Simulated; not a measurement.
# ZnF2N2H4, B3LYP: a self-consistent calculation at fixed positions

Program: an electronic-structure code (development build), plane waves with its own PAW datasets. The cell is a known structure type with other elements put in, at an estimated volume. It was generated, and needn't be a real material.

## Input

Lengths are in Å, energies in eV and positions fractional. Keys for the starting density, mixing and convergence are left out.

```yaml
crystal:
  lattice:
    - [0.0, 3.104294, 0.0]
    - [5.108843, -1.552147, 0.0]
    - [1.304466, 0.0, -4.636766]
  atoms:
    - { symbol: Zn, position: [0.0, 0.0, 0.0] }
    - { symbol: F, position: [0.8812, 0.7624, 0.7537] }
    - { symbol: F, position: [0.1188, 0.2376, 0.2463] }
    - { symbol: "N", position: [0.6067, 0.2134, 0.7706] }
    - { symbol: "N", position: [0.3933, 0.7866, 0.2294] }
    - { symbol: H, position: [0.61, 0.22, 0.566] }
    - { symbol: H, position: [0.39, 0.78, 0.434] }
    - { symbol: H, position: [0.701, 0.402, 0.7762] }
    - { symbol: H, position: [0.299, 0.598, 0.2238] }
kpoints:
  mp_grid: { grid: [4, 2, 2], shift: [0, 0, 0] }
magnetization:
  spin_polarized: false
scf:
  occupations: { method: fermi_dirac }
hamiltonian:
  pseudopotentials: { kind: paw }
  xc: b3lyp
basis:
  ecutwfc: 420
```

## Result

The hybrid ran on the mesh above. Its free energy and density were then corrected to a 6×4×4 mesh, by adding the change that a BLYP run showed between the two meshes.

- Free energy: -5781.6295 eV per cell, -642.4033 eV per atom (its zero depends on the PAW datasets)
- Valence electrons: 40
- k-points at the start of the run: 12
- Spin: not polarised

Electrons near each atom are the smooth valence density's integral over a sphere (radii in Å: Zn 1.40, F 0.96, N 1.02, H 0.66). The spheres may overlap, only waves up to 11 Å⁻¹ are summed, and the values aren't ionic charges.

| Atom | Electrons |
|---|---|
| Zn 1 | 12.15 |
| F 2 | 6.71 |
| F 3 | 6.71 |
| N 4 | 5.27 |
| N 5 | 5.27 |
| H 6 | 1.03 |
| H 7 | 1.03 |
| H 8 | 1.05 |
| H 9 | 1.05 |

Long-wave Fourier components of the smooth valence density, as its integral over the cell times exp(-iG·r), in electrons:

| h k l | d, Å | Re | Im |
|---|---|---|---|
| 0 1 0 | 4.918 | 12.2 | 0.00 |
| 0 0 1 | 4.637 | 10.3 | 0.00 |
| 0 1 1 | 3.950 | 5.96 | 0.00 |
| 0 1 -1 | 2.993 | 11.6 | 0.00 |
| 1 0 0 | 2.960 | 9.76 | 0.00 |
| 1 -1 0 | 2.960 | 9.76 | 0.00 |
| 1 0 1 | 2.593 | -3.94 | 0.00 |
| 1 -1 -1 | 2.593 | -3.94 | 0.00 |
| 0 2 1 | 2.466 | 7.73 | 0.00 |
| 0 2 0 | 2.459 | -7.74 | 0.00 |
| 1 0 -1 | 2.408 | 18.5 | 0.00 |
| 1 -1 1 | 2.408 | 18.5 | 0.00 |
| 0 1 2 | 2.358 | 6.56 | 0.00 |
| 0 0 2 | 2.318 | -7.35 | 0.00 |

This state isn't known to be the ground state.
